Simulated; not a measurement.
# O8H4Cr4, PBE: a self-consistent calculation at fixed positions

Program: an electronic-structure code (development build), plane waves with its own PAW datasets. The cell is a known structure type with other elements put in, at an estimated volume. It was generated, and needn't be a real material.

## Input

Lengths are in Å, energies in eV and positions fractional. Keys for the starting density, mixing and convergence are left out.

```yaml
crystal:
  lattice:
    - [4.29418294, 0.0, 0.0]
    - [0.0, 9.29867511, 0.0]
    - [0.0, 0.0, 2.82031657]
  atoms:
    - { symbol: O, position: [0.7006, 0.1955, 0.25] }
    - { symbol: O, position: [0.2994, 0.8045, 0.75] }
    - { symbol: O, position: [0.2006, 0.3045, 0.75] }
    - { symbol: O, position: [0.7994, 0.6955, 0.25] }
    - { symbol: H, position: [0.4031, 0.0883, 0.25] }
    - { symbol: H, position: [0.5969, 0.9117, 0.75] }
    - { symbol: H, position: [0.9031, 0.4117, 0.75] }
    - { symbol: H, position: [0.0969, 0.5883, 0.25] }
    - { symbol: Cr, position: [0.0515, 0.8557, 0.25] }
    - { symbol: Cr, position: [0.9485, 0.1443, 0.75] }
    - { symbol: Cr, position: [0.5515, 0.6443, 0.75] }
    - { symbol: Cr, position: [0.4485, 0.3557, 0.25] }
    - { symbol: O, position: [0.1943, 0.0551, 0.25] }
    - { symbol: O, position: [0.8057, 0.9449, 0.75] }
    - { symbol: O, position: [0.6943, 0.4449, 0.75] }
    - { symbol: O, position: [0.3057, 0.5551, 0.25] }
kpoints:
  mp_grid: { grid: [4, 2, 6], shift: [0.0, 0.5, 0.0] }
magnetization:
  spin_polarized: true
scf:
  occupations: { method: fermi_dirac }
hamiltonian:
  pseudopotentials: { kind: paw }
  xc: pbe
basis:
  ecutwfc: 420
```

## Result

- Free energy: -18116.8067 eV per cell, -1132.3004 eV per atom (its zero depends on the PAW datasets)
- Energy extrapolated to zero smearing: -18116.8032 eV per cell
- Valence electrons: 108
- k-points at the start of the run: 24 (the crystal's symmetry wasn't imposed)
- Spin: collinear
- Total spin moment of the cell: about 0.0 μB

Electrons near each atom are the smooth valence density's integral over a sphere (radii in Å: O 0.95, H 0.66, Cr 1.40). The spheres may overlap, only waves up to 11 Å⁻¹ are summed, and the values aren't ionic charges. The spin moments are the program's own, from other spheres that don't overlap.

| Atom | Electrons | Spin moment, μB |
|---|---|---|
| O 1 | 5.91 | 0.02 |
| O 2 | 5.91 | 0.02 |
| O 3 | 5.91 | -0.02 |
| O 4 | 5.91 | -0.02 |
| H 5 | 1.13 | 0.01 |
| H 6 | 1.13 | 0.01 |
| H 7 | 1.13 | -0.01 |
| H 8 | 1.13 | -0.01 |
| Cr 9 | 15.15 | 2.07 |
| Cr 10 | 15.15 | 2.07 |
| Cr 11 | 15.15 | -2.07 |
| Cr 12 | 15.15 | -2.07 |
| O 13 | 6.04 | 0.00 |
| O 14 | 6.04 | 0.00 |
| O 15 | 6.04 | 0.00 |
| O 16 | 6.04 | 0.00 |

Long-wave Fourier components of the smooth valence density, as the integral over the cell of the density times exp(-iG·r), in electrons:

| h k l | d, Å | Re | Im |
|---|---|---|---|
| 0 2 0 | 4.649 | -9.97 | 0.00 |
| 1 1 0 | 3.898 | 27.7 | 0.00 |
| 1 -1 0 | 3.898 | 27.7 | 0.00 |
| 1 2 0 | 3.155 | 10.8 | 0.00 |
| 1 -2 0 | 3.155 | -10.8 | 0.00 |
| 1 3 0 | 2.513 | -21.5 | 0.00 |
| 1 -3 0 | 2.513 | -21.5 | 0.00 |
| 0 2 1 | 2.411 | 10.1 | 0.00 |
| 0 2 -1 | 2.411 | -10.1 | 0.00 |
| 1 0 1 | 2.357 | -10.7 | 0.00 |
| 1 0 -1 | 2.357 | 10.7 | 0.00 |
| 0 4 0 | 2.325 | -22.7 | 0.00 |
| 1 1 1 | 2.285 | 25.9 | 0.00 |
| 1 1 -1 | 2.285 | -25.9 | 0.00 |

This state isn't known to be the ground state.
